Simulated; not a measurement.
# YAs, PBE: a self-consistent calculation at fixed positions

Program: an electronic-structure code (development build), plane waves with its own PAW datasets. The cell matches entry 7222977 of the Crystallography Open Database, at 0.983 times its volume per atom.

## Input

Lengths are in Å, energies in eV and positions fractional. Keys for the starting density, mixing and convergence are left out.

```yaml
crystal:
  lattice:
    - [0.0, 2.888869, 2.888869]
    - [2.888869, 0.0, 2.888869]
    - [2.888869, 2.888869, 0.0]
  atoms:
    - { symbol: "Y", position: [0.5, 0.5, 0.5] }
    - { symbol: As, position: [0.0, 0.0, 0.0] }
kpoints:
  mp_grid: { grid: [5, 5, 5], shift: [0.0, 0.0, 0.0] }
magnetization:
  spin_polarized: false
scf:
  occupations: { method: fermi_dirac }
  lower_state_search: "off"
hamiltonian:
  pseudopotentials: { kind: paw }
  xc: pbe
basis:
  ecutwfc: 420
```

## Result

- Free energy: -8707.9289 eV per cell, -4353.9645 eV per atom (its zero depends on the PAW datasets)
- Energy extrapolated to zero smearing: -8707.9223 eV per cell
- Valence electrons: 26
- k-points at the start of the run: 10
- Spin: not polarised

Electrons near each atom are the smooth valence density's integral over a sphere (radii in Å: Y 1.40, As 1.40). The spheres may overlap, only waves up to 11 Å⁻¹ are summed, and the values aren't ionic charges.

| Atom | Electrons |
|---|---|
| Y 1 | 8.86 |
| As 2 | 14.26 |

Long-wave Fourier components of the smooth valence density, as its integral over the cell times exp(-iG·r), in electrons:

| h k l | d, Å | Re | Im |
|---|---|---|---|
| 0 1 0 | 3.336 | 4.98 | 0.00 |
| 1 0 0 | 3.336 | 4.98 | 0.00 |
| 0 0 1 | 3.336 | 4.98 | 0.00 |
| 1 1 1 | 3.336 | 4.98 | 0.00 |
| 0 1 1 | 2.889 | 14.8 | 0.00 |
| 1 0 1 | 2.889 | 14.8 | 0.00 |
| 1 1 0 | 2.889 | 14.8 | 0.00 |
| 1 -1 0 | 2.043 | 10.2 | 0.00 |
| 0 1 -1 | 2.043 | 10.2 | 0.00 |
| 1 0 -1 | 2.043 | 10.2 | 0.00 |
| 1 2 1 | 2.043 | 10.2 | 0.00 |
| 2 1 1 | 2.043 | 10.2 | 0.00 |
| 1 1 2 | 2.043 | 10.2 | 0.00 |
| 0 2 1 | 1.742 | 3.99 | 0.00 |

This state isn't known to be the ground state.
